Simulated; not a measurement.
# Pt4Zr4Ge4, a composed functional: a self-consistent calculation at fixed positions

Program: an electronic-structure code (development build), plane waves with its own PAW datasets. The cell matches entry 8103046 of the Crystallography Open Database, at 0.961 times its volume per atom.

## Input

Lengths are in Å, energies in eV and positions fractional. Keys for the starting density, mixing and convergence are left out.

```yaml
crystal:
  lattice:
    - [6.56944706, 0.0, 0.0]
    - [0.0, 3.92227001, 0.0]
    - [0.0, 0.0, 7.5627428]
  atoms:
    - { symbol: Pt, position: [0.14473, 0.25, 0.06331] }
    - { symbol: Pt, position: [0.35527, 0.75, 0.56331] }
    - { symbol: Pt, position: [0.64473, 0.25, 0.43669] }
    - { symbol: Pt, position: [0.85527, 0.75, 0.93669] }
    - { symbol: Zr, position: [0.02709, 0.25, 0.68275] }
    - { symbol: Zr, position: [0.47291, 0.75, 0.18275] }
    - { symbol: Zr, position: [0.52709, 0.25, 0.81725] }
    - { symbol: Zr, position: [0.97291, 0.75, 0.31725] }
    - { symbol: Ge, position: [0.25502, 0.25, 0.3786] }
    - { symbol: Ge, position: [0.24498, 0.75, 0.8786] }
    - { symbol: Ge, position: [0.75502, 0.25, 0.1214] }
    - { symbol: Ge, position: [0.74498, 0.75, 0.6214] }
kpoints:
  mp_grid: { grid: [3, 5, 3], shift: [0.5, 0.0, 0.5] }
magnetization:
  spin_polarized: false
scf:
  occupations: { method: fermi_dirac }
  lower_state_search: "off"
hamiltonian:
  pseudopotentials: { kind: paw }
  xc: { exchange: { rpw86: 0.78, pbe: 0.22 }, correlation: pbe }
basis:
  ecutwfc: 420
```

## Result

- Free energy: -84481.2354 eV per cell, -7040.1030 eV per atom (its zero depends on the PAW datasets)
- Energy extrapolated to zero smearing: -84481.1953 eV per cell
- Valence electrons: 176
- k-points at the start of the run: 12
- Spin: not polarised

Electrons near each atom are the smooth valence density's integral over a sphere (radii in Å: Pt 1.40, Zr 1.40, Ge 1.40). The spheres may overlap, only waves up to 11 Å⁻¹ are summed, and the values aren't ionic charges.

| Atom | Electrons |
|---|---|
| Pt 1 | 17.30 |
| Pt 2 | 17.30 |
| Pt 3 | 17.30 |
| Pt 4 | 17.30 |
| Zr 5 | 10.13 |
| Zr 6 | 10.13 |
| Zr 7 | 10.13 |
| Zr 8 | 10.13 |
| Ge 9 | 13.64 |
| Ge 10 | 13.64 |
| Ge 11 | 13.64 |
| Ge 12 | 13.64 |

Long-wave Fourier components of the smooth valence density, as its integral over the cell times exp(-iG·r), in electrons:

| h k l | d, Å | Re | Im |
|---|---|---|---|
| 1 0 1 | 4.960 | 19.9 | 0.00 |
| 1 0 -1 | 4.960 | 19.9 | 0.00 |
| 0 0 2 | 3.781 | 18.5 | 0.00 |
| 0 1 1 | 3.482 | -22.7 | 0.00 |
| 0 1 -1 | 3.482 | 22.7 | 0.00 |
| 2 0 0 | 3.285 | -27.5 | 0.00 |
| 1 0 2 | 3.277 | 10.9 | 0.00 |
| 1 0 -2 | 3.277 | -10.9 | 0.00 |
| 1 1 1 | 3.076 | -2.23 | 0.00 |
| 1 1 -1 | 3.076 | -2.23 | 0.00 |
| 1 -1 1 | 3.076 | 2.23 | 0.00 |
| 1 -1 -1 | 3.076 | 2.23 | 0.00 |
| 2 0 1 | 3.013 | -7.49 | 0.00 |
| 2 0 -1 | 3.013 | 7.49 | 0.00 |

This state isn't known to be the ground state.
